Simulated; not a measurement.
# O8W2V2, PBE +U: a self-consistent calculation at fixed positions

Program: an electronic-structure code (development build), plane waves with its own PAW datasets. The cell is a known structure type with other elements put in, at an estimated volume. It was generated, and needn't be a real material.

## Input

Lengths are in Å, energies in eV and positions fractional. Keys for the starting density, mixing and convergence are left out.

```yaml
crystal:
  lattice:
    - [4.81012778, 0.0, 0.0]
    - [0.0, 5.73410057, 0.0]
    - [-0.10246855, 0.0, 4.97489857]
  atoms:
    - { symbol: O, position: [0.2524, 0.3707, 0.3918] }
    - { symbol: O, position: [0.7476, 0.3707, 0.1082] }
    - { symbol: O, position: [0.7476, 0.6293, 0.6082] }
    - { symbol: O, position: [0.2524, 0.6293, 0.8918] }
    - { symbol: O, position: [0.2132, 0.1026, 0.9394] }
    - { symbol: O, position: [0.7868, 0.1026, 0.5606] }
    - { symbol: O, position: [0.7868, 0.8974, 0.0606] }
    - { symbol: O, position: [0.2132, 0.8974, 0.4394] }
    - { symbol: W, position: [0.0, 0.1853, 0.25], spin: 1.0 }
    - { symbol: W, position: [0.0, 0.8147, 0.75], spin: -1.0 }
    - { symbol: V, position: [0.5, 0.6866, 0.25], spin: 2.0 }
    - { symbol: V, position: [0.5, 0.3134, 0.75], spin: -2.0 }
kpoints:
  mp_grid: { grid: [4, 3, 4], shift: [0.0, 0.0, 0.5] }
magnetization:
  spin_polarized: true
scf:
  occupations: { method: gaussian, width: 0.0221 }
hamiltonian:
  pseudopotentials: { kind: paw }
  xc: pbe
  hubbard:
    projectors: all-electron-ortho-atomic
    sites: [{ species: V, l: d, u_eff: 4.77 }]
basis:
  ecutwfc: 420
```

## Result

- Free energy: -31134.9958 eV per cell, -2594.5830 eV per atom (its zero depends on the PAW datasets)
- Energy extrapolated to zero smearing: -31134.9958 eV per cell
- Valence electrons: 102
- k-points at the start of the run: 16
- Spin: collinear
- Total spin moment of the cell: about 0.0 μB

Electrons near each atom are the smooth valence density's integral over a sphere (radii in Å: O 0.95, W 1.40, V 1.40). The spheres may overlap, only waves up to 11 Å⁻¹ are summed, and the values aren't ionic charges. The spin moments are the program's own, from other spheres that don't overlap.

| Atom | Electrons | Spin moment, μB |
|---|---|---|
| O 1 | 5.85 | 0.00 |
| O 2 | 5.85 | 0.00 |
| O 3 | 5.85 | 0.00 |
| O 4 | 5.85 | 0.00 |
| O 5 | 5.79 | 0.01 |
| O 6 | 5.79 | 0.01 |
| O 7 | 5.79 | -0.01 |
| O 8 | 5.79 | -0.01 |
| W 9 | 13.79 | -0.01 |
| W 10 | 13.79 | 0.01 |
| V 11 | 12.10 | 2.21 |
| V 12 | 12.10 | -2.21 |

Long-wave Fourier components of the smooth valence density, as its integral over the cell times exp(-iG·r), in electrons:

| h k l | d, Å | Re | Im |
|---|---|---|---|
| 0 1 0 | 5.734 | 2.80 | 0.00 |
| 1 0 0 | 4.809 | 4.11 | 0.00 |
| 0 1 1 | 3.758 | -3.22 | 0.00 |
| 0 1 -1 | 3.758 | 3.22 | 0.00 |
| 1 1 0 | 3.685 | 17.9 | 0.00 |
| 1 -1 0 | 3.685 | 17.9 | 0.00 |
| 1 1 -1 | 2.984 | 27.6 | 0.00 |
| 1 -1 -1 | 2.984 | -27.6 | 0.00 |
| 1 1 1 | 2.939 | -26.5 | 0.00 |
| 1 -1 1 | 2.939 | 26.5 | 0.00 |
| 0 2 0 | 2.867 | -16.8 | 0.00 |
| 0 0 2 | 2.487 | -11.3 | 0.00 |
| 0 2 1 | 2.484 | -3.24 | 0.00 |
| 0 2 -1 | 2.484 | 3.24 | 0.00 |

This state isn't known to be the ground state.
